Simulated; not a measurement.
# K2OsBr6, PBE: a self-consistent calculation at fixed positions

Program: an electronic-structure code (development build), plane waves with its own PAW datasets. The cell is disordered. It was generated, and needn't be a real material.

## Input

Lengths are in Å, energies in eV and positions fractional. Keys for the starting density, mixing and convergence are left out.

```yaml
crystal:
  lattice:
    - [6.24508, -0.929443, 0.845856]
    - [2.248064, 6.599217, 0.069036]
    - [-0.498741, -0.016695, 7.11884]
  atoms:
    - { symbol: K, position: [0.364115, 0.146797, 0.049936] }
    - { symbol: K, position: [0.285618, 0.670878, 0.327587] }
    - { symbol: Os, position: [0.989212, 0.005226, 0.694025] }
    - { symbol: Br, position: [0.818739, 0.471832, 0.391927] }
    - { symbol: Br, position: [0.730208, 0.91739, 0.361494] }
    - { symbol: Br, position: [0.403656, 0.667445, 0.807716] }
    - { symbol: Br, position: [0.864006, 0.728647, 0.994477] }
    - { symbol: Br, position: [0.829003, 0.32147, 0.005909] }
    - { symbol: Br, position: [0.108988, 0.413938, 0.695476] }
kpoints:
  mp_grid: { grid: [3, 3, 3], shift: [0.0, 0.0, 0.5] }
magnetization:
  spin_polarized: false
scf:
  occupations: { method: fermi_dirac }
  lower_state_search: "off"
hamiltonian:
  pseudopotentials: { kind: paw }
  xc: pbe
basis:
  ecutwfc: 420
```

## Result

- Free energy: -31157.0223 eV per cell, -3461.8914 eV per atom (its zero depends on the PAW datasets)
- Energy extrapolated to zero smearing: -31156.8065 eV per cell
- Valence electrons: 76
- k-points at the start of the run: 14
- Spin: not polarised

Electrons near each atom are the smooth valence density's integral over a sphere (radii in Å: K 1.40, Os 1.40, Br 1.40). The spheres may overlap, only waves up to 11 Å⁻¹ are summed, and the values aren't ionic charges.

| Atom | Electrons |
|---|---|
| K 1 | 7.79 |
| K 2 | 7.79 |
| Os 3 | 14.09 |
| Br 4 | 5.95 |
| Br 5 | 5.94 |
| Br 6 | 5.94 |
| Br 7 | 5.92 |
| Br 8 | 5.94 |
| Br 9 | 5.94 |

Long-wave Fourier components of the smooth valence density, as its integral over the cell times exp(-iG·r), in electrons:

| h k l | d, Å | Re | Im |
|---|---|---|---|
| 0 0 1 | 7.119 | 2.32 | 7.13 |
| 0 1 0 | 6.856 | 3.00 | 4.74 |
| 1 0 0 | 6.253 | 15.0 | 1.54 |
| 1 1 0 | 5.102 | 6.54 | -0.88 |
| 0 1 -1 | 5.006 | -3.44 | -12.8 |
| 0 1 1 | 4.873 | 3.24 | 1.06 |
| 1 0 1 | 4.865 | -1.88 | 12.7 |
| 1 0 -1 | 4.547 | -9.85 | -13.5 |
| 1 -1 0 | 4.253 | 3.85 | 5.32 |
| 1 1 1 | 4.218 | -6.07 | 8.18 |
| 1 1 -1 | 4.079 | -10.6 | -10.9 |
| 1 -1 1 | 3.757 | -6.37 | 2.65 |
| 0 0 2 | 3.559 | -4.48 | 2.12 |
| 1 -1 -1 | 3.554 | 4.57 | -22.0 |

This state isn't known to be the ground state.
